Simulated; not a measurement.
# Ba2Cd, PBE: a self-consistent calculation at fixed positions

Program: an electronic-structure code (development build), plane waves with its own PAW datasets. The cell is a crystal's, with a point defect. It was generated, and needn't be a real material.

## Input

Lengths are in Å, energies in eV and positions fractional. Keys for the starting density, mixing and convergence are left out.

```yaml
crystal:
  lattice:
    - [0.033842, 4.305778, 0.02654]
    - [4.242784, 0.033842, -0.007727]
    - [2.152059, 2.122595, -7.432909]
  atoms:
    - { symbol: Ba, position: [0.011845, 0.055999, 0.97888] }
    - { symbol: Cd, position: [0.382919, 0.277705, 0.299245] }
    - { symbol: Ba, position: [0.592346, 0.622639, 0.755034] }
kpoints:
  mp_grid: { grid: [4, 5, 3], shift: [0.5, 0.5, 0.5] }
magnetization:
  spin_polarized: false
scf:
  occupations: { method: methfessel_paxton, width: 0.0735 }
  lower_state_search: "off"
hamiltonian:
  pseudopotentials: { kind: paw }
  xc: pbe
basis:
  ecutwfc: 420
```

## Result

- Free energy: -20152.4465 eV per cell, -6717.4822 eV per atom (its zero depends on the PAW datasets)
- Energy extrapolated to zero smearing: -20152.4460 eV per cell
- Valence electrons: 40
- k-points at the start of the run: 30
- Spin: not polarised

Electrons near each atom are the smooth valence density's integral over a sphere (radii in Å: Ba 1.40, Cd 1.40). The spheres may overlap, only waves up to 11 Å⁻¹ are summed, and the values aren't ionic charges.

| Atom | Electrons |
|---|---|
| Ba 1 | 7.46 |
| Cd 2 | 18.59 |
| Ba 3 | 7.45 |

Long-wave Fourier components of the smooth valence density, as its integral over the cell times exp(-iG·r), in electrons:

| h k l | d, Å | Re | Im |
|---|---|---|---|
| 0 0 1 | 7.442 | 2.67 | -8.51 |
| 1 0 0 | 4.149 | -11.0 | -8.26 |
| 1 0 1 | 4.122 | -4.36 | 10.6 |
| 0 1 1 | 4.084 | -12.7 | 2.60 |
| 0 1 0 | 4.076 | -1.58 | -13.9 |
| 0 0 2 | 3.721 | -12.5 | 10.4 |
| 1 0 -1 | 3.272 | 18.1 | -4.60 |
| 1 0 2 | 3.232 | 20.8 | 0.09 |
| 0 1 2 | 3.230 | 16.4 | 6.70 |
| 0 1 -1 | 3.218 | 19.9 | 2.90 |
| 1 1 1 | 3.046 | 19.8 | 3.06 |
| 1 -1 0 | 2.998 | 17.1 | -6.75 |
| 1 1 0 | 2.825 | -3.53 | 6.81 |
| 1 1 2 | 2.813 | 1.68 | -10.4 |

This state isn't known to be the ground state.
